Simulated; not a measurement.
# SnI2, r2SCAN with spin-orbit coupling: a self-consistent calculation at fixed positions

Program: an electronic-structure code (development build), plane waves with its own PAW datasets. The cell is a known structure type with other elements put in, at an estimated volume. It was generated, and needn't be a real material.

## Input

Lengths are in Å, energies in eV and positions fractional. Keys for the starting density, mixing and convergence are left out.

```yaml
crystal:
  lattice:
    - [4.459996, 0.0, 0.0]
    - [-2.229998, 3.862474, 0.0]
    - [0.0, 0.0, 6.83148]
  atoms:
    - { symbol: Sn, position: [0.0, 0.0, 0.0] }
    - { symbol: I, position: [0.33333, 0.66667, 0.265] }
    - { symbol: I, position: [0.66667, 0.33333, 0.735] }
kpoints:
  mp_grid: { grid: [5, 5, 3], shift: [0.0, 0.0, 0.5] }
magnetization:
  noncollinear: true
  spin_orbit: true
scf:
  occupations: { method: fermi_dirac }
hamiltonian:
  pseudopotentials: { kind: paw_fr }
  xc: r2scan
basis:
  ecutwfc: 500
```

## Result

- Free energy: -21061.9840 eV per cell, -7020.6613 eV per atom (its zero depends on the PAW datasets)
- Energy extrapolated to zero smearing: -21061.9840 eV per cell
- Valence electrons: 48
- k-points at the start of the run: 12
- Spin: spinor wavefunctions, with every site's spin moment under 0.01 μB

Electrons near each atom are the smooth valence density's integral over a sphere (radii in Å: Sn 1.40, I 1.40). The spheres may overlap, only waves up to 11 Å⁻¹ are summed, and the values aren't ionic charges.

| Atom | Electrons |
|---|---|
| Sn 1 | 11.98 |
| I 2 | 15.09 |
| I 3 | 15.09 |

Long-wave Fourier components of the smooth valence density, as the integral over the cell of the density times exp(-iG·r), in electrons:

| h k l | d, Å | Re | Im |
|---|---|---|---|
| 0 0 1 | 6.832 | 9.33 | 0.00 |
| 0 1 0 | 3.862 | -2.49 | 0.00 |
| 1 0 0 | 3.862 | -2.49 | 0.00 |
| 1 -1 0 | 3.862 | -2.49 | 0.00 |
| 0 0 2 | 3.416 | -13.1 | 0.00 |
| 0 1 1 | 3.362 | 29.0 | 0.00 |
| 0 1 -1 | 3.362 | -9.25 | 0.00 |
| 1 0 1 | 3.362 | -9.25 | 0.00 |
| 1 0 -1 | 3.362 | 29.0 | 0.00 |
| 1 -1 1 | 3.362 | 29.0 | 0.00 |
| 1 -1 -1 | 3.362 | -9.25 | 0.00 |
| 0 1 2 | 2.559 | 12.8 | 0.00 |
| 0 1 -2 | 2.559 | 18.3 | 0.00 |
| 1 0 2 | 2.559 | 18.3 | 0.00 |

This state isn't known to be the ground state.
